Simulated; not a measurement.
# NiFe, PBE: a self-consistent calculation at fixed positions

Program: an electronic-structure code (development build), plane waves with its own PAW datasets. The cell is a known structure type with other elements put in, at an estimated volume. It was generated, and needn't be a real material.

## Input

Lengths are in Å, energies in eV and positions fractional. Keys for the starting density, mixing and convergence are left out.

```yaml
crystal:
  lattice:
    - [2.80350115, 0.0, 0.0]
    - [0.0, 2.80350115, 0.0]
    - [0.0, 0.0, 2.80350115]
  atoms:
    - { symbol: Ni, position: [0.0, 0.0, 0.0], spin: 1.1, spin_axis: [0.0, 0.0, 1.0] }
    - { symbol: Fe, position: [0.5, 0.5, 0.5], spin: 2.2, spin_axis: [0.86603, 0.0, 0.5] }
kpoints:
  mp_grid: { grid: [6, 6, 6], shift: [0.5, 0.5, 0.5] }
magnetization:
  noncollinear: true
  spin_orbit: false
scf:
  occupations: { method: fermi_dirac, width: 0.1373 }
hamiltonian:
  pseudopotentials: { kind: paw }
  xc: pbe
basis:
  ecutwfc: 420
```

## Result

The moments were held by a constraint that the input above leaves out: spin_locking {"lock_directions": true}.

- Free energy: -10319.9534 eV per cell, -5159.9767 eV per atom (its zero depends on the PAW datasets)
- Energy extrapolated to zero smearing: -10319.8468 eV per cell
- Valence electrons: 34
- k-points at the start of the run: 10
- Spin: spinor wavefunctions
- Total spin moment of the cell: about (2.4, 0.0, 1.9) μB

Electrons near each atom are the smooth valence density's integral over a sphere (radii in Å: Ni 1.38, Fe 1.40). The spheres may overlap, only waves up to 11 Å⁻¹ are summed, and the values aren't ionic charges. The spin moments are the program's own, under a smooth weight round each atom that overlaps its neighbours', so an atom can show some of a neighbour's spin and they needn't add up to the total.

| Atom | Electrons | Spin moment (x, y, z), μB |
|---|---|---|
| Ni 1 | 18.04 | 0.08, 0.00, 0.55 |
| Fe 2 | 15.94 | 2.24, 0.00, 1.30 |

Long-wave Fourier components of the smooth valence density, as the integral over the cell of the density times exp(-iG·r), in electrons:

| h k l | d, Å | Re | Im |
|---|---|---|---|
| 0 0 1 | 2.804 | 2.20 | 0.00 |
| 0 1 0 | 2.804 | 2.20 | 0.00 |
| 1 0 0 | 2.804 | 2.20 | 0.00 |
| 0 1 1 | 1.982 | 18.6 | 0.00 |
| 0 1 -1 | 1.982 | 18.6 | 0.00 |
| 1 0 1 | 1.982 | 18.6 | 0.00 |
| 1 0 -1 | 1.982 | 18.6 | 0.00 |
| 1 1 0 | 1.982 | 18.6 | 0.00 |
| 1 -1 0 | 1.982 | 18.6 | 0.00 |
| 1 1 1 | 1.619 | 1.91 | 0.00 |
| 1 1 -1 | 1.619 | 1.91 | 0.00 |
| 1 -1 1 | 1.619 | 1.91 | 0.00 |
| 1 -1 -1 | 1.619 | 1.91 | 0.00 |
| 0 0 2 | 1.402 | 12.5 | 0.00 |
